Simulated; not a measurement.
# TmPt3, r2SCAN: a self-consistent calculation at fixed positions

Program: an electronic-structure code (development build), plane waves with its own PAW datasets. The cell is a known structure type with other elements put in, at an estimated volume. It was generated, and needn't be a real material.

## Input

Lengths are in Å, energies in eV and positions fractional. Keys for the starting density, mixing and convergence are left out.

```yaml
crystal:
  lattice:
    - [4.117478, 0.0, 0.0]
    - [0.0, 4.117478, 0.0]
    - [0.0, 0.0, 4.117478]
  atoms:
    - { symbol: Tm, position: [0.0, 0.0, 0.0] }
    - { symbol: Pt, position: [0.0, 0.5, 0.5] }
    - { symbol: Pt, position: [0.5, 0.0, 0.5] }
    - { symbol: Pt, position: [0.5, 0.5, 0.0] }
kpoints:
  mp_grid: { grid: [5, 5, 5], shift: [0.0, 0.0, 0.0] }
magnetization:
  spin_polarized: false
scf:
  occupations: { method: fermi_dirac }
  lower_state_search: standard
hamiltonian:
  pseudopotentials: { kind: paw }
  xc: r2scan
basis:
  ecutwfc: 500
```

## Result

- Free energy: -50535.8968 eV per cell, -12633.9742 eV per atom (its zero depends on the PAW datasets)
- Energy extrapolated to zero smearing: -50535.6844 eV per cell
- Valence electrons: 77
- k-points at the start of the run: 63 (the crystal's symmetry wasn't imposed)
- Spin: not polarised

Electrons near each atom are the smooth valence density's integral over a sphere (radii in Å: Tm 1.40, Pt 1.40). The spheres may overlap, only waves up to 11 Å⁻¹ are summed, and the values aren't ionic charges.

| Atom | Electrons |
|---|---|
| Tm 1 | 21.02 |
| Pt 2 | 16.99 |
| Pt 3 | 16.99 |
| Pt 4 | 16.99 |

Long-wave Fourier components of the smooth valence density, as its integral over the cell times exp(-iG·r), in electrons:

| h k l | d, Å | Re | Im |
|---|---|---|---|
| 0 0 1 | 4.117 | 4.68 | 0.00 |
| 0 1 0 | 4.117 | 4.68 | 0.00 |
| 1 0 0 | 4.117 | 4.68 | 0.00 |
| 0 1 1 | 2.912 | 4.86 | 0.00 |
| 0 1 -1 | 2.912 | 4.86 | 0.00 |
| 1 0 1 | 2.912 | 4.86 | 0.00 |
| 1 0 -1 | 2.912 | 4.86 | 0.00 |
| 1 1 0 | 2.912 | 4.86 | 0.00 |
| 1 -1 0 | 2.912 | 4.86 | 0.00 |
| 1 1 1 | 2.377 | 38.4 | 0.00 |
| 1 1 -1 | 2.377 | 38.4 | 0.00 |
| 1 -1 1 | 2.377 | 38.4 | 0.00 |
| 1 -1 -1 | 2.377 | 38.4 | 0.00 |
| 0 0 2 | 2.059 | 32.0 | 0.00 |

This state isn't known to be the ground state.
